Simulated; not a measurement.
# Pb2V6, PBE +U with spin-orbit coupling: a self-consistent calculation at fixed positions

Program: an electronic-structure code (development build), plane waves with its own PAW datasets. The cell is strained, with displaced atoms. It was generated, and needn't be a real material.

## Input

Lengths are in Å, energies in eV and positions fractional. Keys for the starting density, mixing and convergence are left out.

```yaml
crystal:
  lattice:
    - [4.981637, 0.00754, -0.037073]
    - [0.00754, 4.899856, 0.004175]
    - [-0.037073, 0.004175, 5.076806]
  atoms:
    - { symbol: Pb, position: [0.991645, 0.997313, 0.995639] }
    - { symbol: Pb, position: [0.505261, 0.483116, 0.507942] }
    - { symbol: V, position: [0.253443, 0.99987, 0.511608], spin: 2, spin_axis: [0.99997, 0.00151, -0.00744] }
    - { symbol: V, position: [0.49827, 0.746043, 0.998929], spin: 2, spin_axis: [0.99997, 0.00151, -0.00744] }
    - { symbol: V, position: [0.746326, 0.021014, 0.480062], spin: 2, spin_axis: [0.99997, 0.00151, -0.00744] }
    - { symbol: V, position: [0.479842, 0.232281, 0.9862], spin: 2, spin_axis: [0.99997, 0.00151, -0.00744] }
    - { symbol: V, position: [0.997104, 0.494663, 0.745764], spin: 2, spin_axis: [0.99997, 0.00151, -0.00744] }
    - { symbol: V, position: [0.001766, 0.488511, 0.264081], spin: 2, spin_axis: [0.99997, 0.00151, -0.00744] }
kpoints:
  mp_grid: { grid: [4, 4, 4], shift: [0.5, 0.5, 0.0] }
magnetization:
  noncollinear: true
  spin_orbit: true
scf:
  occupations: { method: methfessel_paxton, width: 0.0107 }
hamiltonian:
  pseudopotentials: { kind: paw_fr }
  xc: pbe
  hubbard:
    projectors: all-electron-ortho-atomic
    sites: [{ species: V, l: d, u_eff: 1.24 }]
basis:
  ecutwfc: 420
```

## Result

- Free energy: -41354.7974 eV per cell, -5169.3497 eV per atom (its zero depends on the PAW datasets)
- Energy extrapolated to zero smearing: -41354.7974 eV per cell
- Valence electrons: 106
- k-points at the start of the run: 64
- Spin: spinor wavefunctions
- Total spin moment of the cell: about (0.0, 0.0, 0.0) μB

Electrons near each atom are the smooth valence density's integral over a sphere (radii in Å: Pb 1.40, V 1.40). The spheres may overlap, only waves up to 11 Å⁻¹ are summed, and the values aren't ionic charges. The spin moments are the program's own, under a smooth weight round each atom that overlaps its neighbours', so an atom can show some of a neighbour's spin and they needn't add up to the total.

| Atom | Electrons | Spin moment (x, y, z), μB |
|---|---|---|
| Pb 1 | 12.60 | 0.00, 0.00, 0.00 |
| Pb 2 | 12.63 | 0.00, 0.00, 0.00 |
| V 3 | 12.35 | -0.77, -0.91, -0.99 |
| V 4 | 12.33 | 0.75, 0.98, 0.99 |
| V 5 | 12.39 | 0.74, 0.90, 0.96 |
| V 6 | 12.40 | -0.70, -0.93, -0.93 |
| V 7 | 12.35 | 0.78, 0.96, 1.04 |
| V 8 | 12.31 | -0.80, -0.98, -1.06 |

Eigenvalues of the Hubbard occupation matrices (spin and orbital together):

- V 3 3d: 0.10 0.20 0.21 0.24 0.25 0.46 0.48 0.50 0.78 0.80
- V 4 3d: 0.10 0.18 0.21 0.23 0.24 0.47 0.48 0.53 0.78 0.80
- V 5 3d: 0.10 0.21 0.23 0.24 0.26 0.44 0.49 0.52 0.77 0.79
- V 6 3d: 0.12 0.20 0.22 0.25 0.26 0.45 0.49 0.53 0.76 0.78
- V 7 3d: 0.11 0.18 0.20 0.23 0.24 0.48 0.49 0.52 0.78 0.81
- V 8 3d: 0.10 0.18 0.20 0.22 0.23 0.47 0.50 0.52 0.79 0.81

Long-wave Fourier components of the smooth valence density, as the integral over the cell of the density times exp(-iG·r), in electrons:

| h k l | d, Å | Re | Im |
|---|---|---|---|
| 0 0 1 | 5.076 | -1.19 | 1.34 |
| 1 0 0 | 4.981 | -0.41 | -0.49 |
| 0 1 0 | 4.900 | 0.94 | -3.48 |
| 1 0 -1 | 3.582 | -3.46 | -0.05 |
| 1 0 1 | 3.530 | -0.06 | -2.09 |
| 0 1 1 | 3.529 | 1.14 | 1.82 |
| 0 1 -1 | 3.522 | 0.50 | 3.09 |
| 1 1 0 | 3.498 | -2.26 | -0.12 |
| 1 -1 0 | 3.488 | -2.74 | -0.08 |
| 1 1 -1 | 2.893 | -2.26 | -0.35 |
| 1 -1 -1 | 2.890 | -0.15 | 0.70 |
| 1 1 1 | 2.868 | -0.53 | 0.09 |
| 1 -1 1 | 2.859 | 5.50 | 2.01 |
| 0 0 2 | 2.538 | 26.9 | 2.74 |

This state isn't known to be the ground state.
